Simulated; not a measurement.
# Ru4Se8, PBE: a self-consistent calculation at fixed positions

Program: an electronic-structure code (development build), plane waves with its own PAW datasets. The cell is a known structure type with other elements put in, then strained and with its atoms displaced. It was generated, and needn't be a real material.

## Input

Lengths are in Å, energies in eV and positions fractional. Keys for the starting density, mixing and convergence are left out.

```yaml
crystal:
  lattice:
    - [5.83285, 0.030024, -0.025818]
    - [0.030024, 5.889121, 0.044824]
    - [-0.025818, 0.044824, 5.84666]
  atoms:
    - { symbol: Ru, position: [0.033414, 0.983186, 0.994797] }
    - { symbol: Ru, position: [0.537935, 0.024689, 0.483608] }
    - { symbol: Ru, position: [0.501483, 0.513596, 0.995718] }
    - { symbol: Ru, position: [0.973404, 0.514199, 0.48096] }
    - { symbol: Se, position: [0.384993, 0.393239, 0.386072] }
    - { symbol: Se, position: [0.10312, 0.618882, 0.881853] }
    - { symbol: Se, position: [0.877686, 0.12277, 0.621272] }
    - { symbol: Se, position: [0.618241, 0.878725, 0.12368] }
    - { symbol: Se, position: [0.623888, 0.62294, 0.599506] }
    - { symbol: Se, position: [0.885142, 0.379307, 0.132017] }
    - { symbol: Se, position: [0.100339, 0.870925, 0.378429] }
    - { symbol: Se, position: [0.395732, 0.132511, 0.864894] }
kpoints:
  mp_grid: { grid: [3, 3, 3], shift: [0.0, 0.0, 0.5] }
magnetization:
  spin_polarized: false
scf:
  occupations: { method: fermi_dirac }
  lower_state_search: "off"
hamiltonian:
  pseudopotentials: { kind: paw }
  xc: pbe
basis:
  ecutwfc: 420
```

## Result

- Free energy: -67269.4954 eV per cell, -5605.7913 eV per atom (its zero depends on the PAW datasets)
- Energy extrapolated to zero smearing: -67269.4849 eV per cell
- Valence electrons: 192
- k-points at the start of the run: 14
- Spin: not polarised

Electrons near each atom are the smooth valence density's integral over a sphere (radii in Å: Ru 1.40, Se 1.40). The spheres may overlap, only waves up to 11 Å⁻¹ are summed, and the values aren't ionic charges.

| Atom | Electrons |
|---|---|
| Ru 1 | 15.53 |
| Ru 2 | 15.66 |
| Ru 3 | 15.45 |
| Ru 4 | 15.79 |
| Se 5 | 15.35 |
| Se 6 | 15.39 |
| Se 7 | 15.48 |
| Se 8 | 15.35 |
| Se 9 | 15.49 |
| Se 10 | 15.40 |
| Se 11 | 15.40 |
| Se 12 | 15.30 |

Long-wave Fourier components of the smooth valence density, as its integral over the cell times exp(-iG·r), in electrons:

| h k l | d, Å | Re | Im |
|---|---|---|---|
| 0 1 0 | 5.888 | -2.34 | 2.43 |
| 0 0 1 | 5.846 | -2.99 | -3.48 |
| 1 0 0 | 5.832 | 1.07 | 6.66 |
| 0 1 1 | 4.181 | 4.05 | 4.38 |
| 1 1 0 | 4.165 | -0.01 | 5.25 |
| 1 0 -1 | 4.148 | -1.20 | -6.97 |
| 1 -1 0 | 4.122 | -0.03 | -5.05 |
| 0 1 -1 | 4.117 | -1.79 | -0.06 |
| 1 0 1 | 4.111 | 2.47 | -9.32 |
| 1 1 1 | 3.400 | 3.55 | -3.48 |
| 1 -1 -1 | 3.397 | 2.54 | -3.05 |
| 1 1 -1 | 3.385 | 7.08 | -5.03 |
| 1 -1 1 | 3.342 | 6.73 | 0.76 |
| 0 2 0 | 2.944 | 40.6 | -4.44 |

This state isn't known to be the ground state.
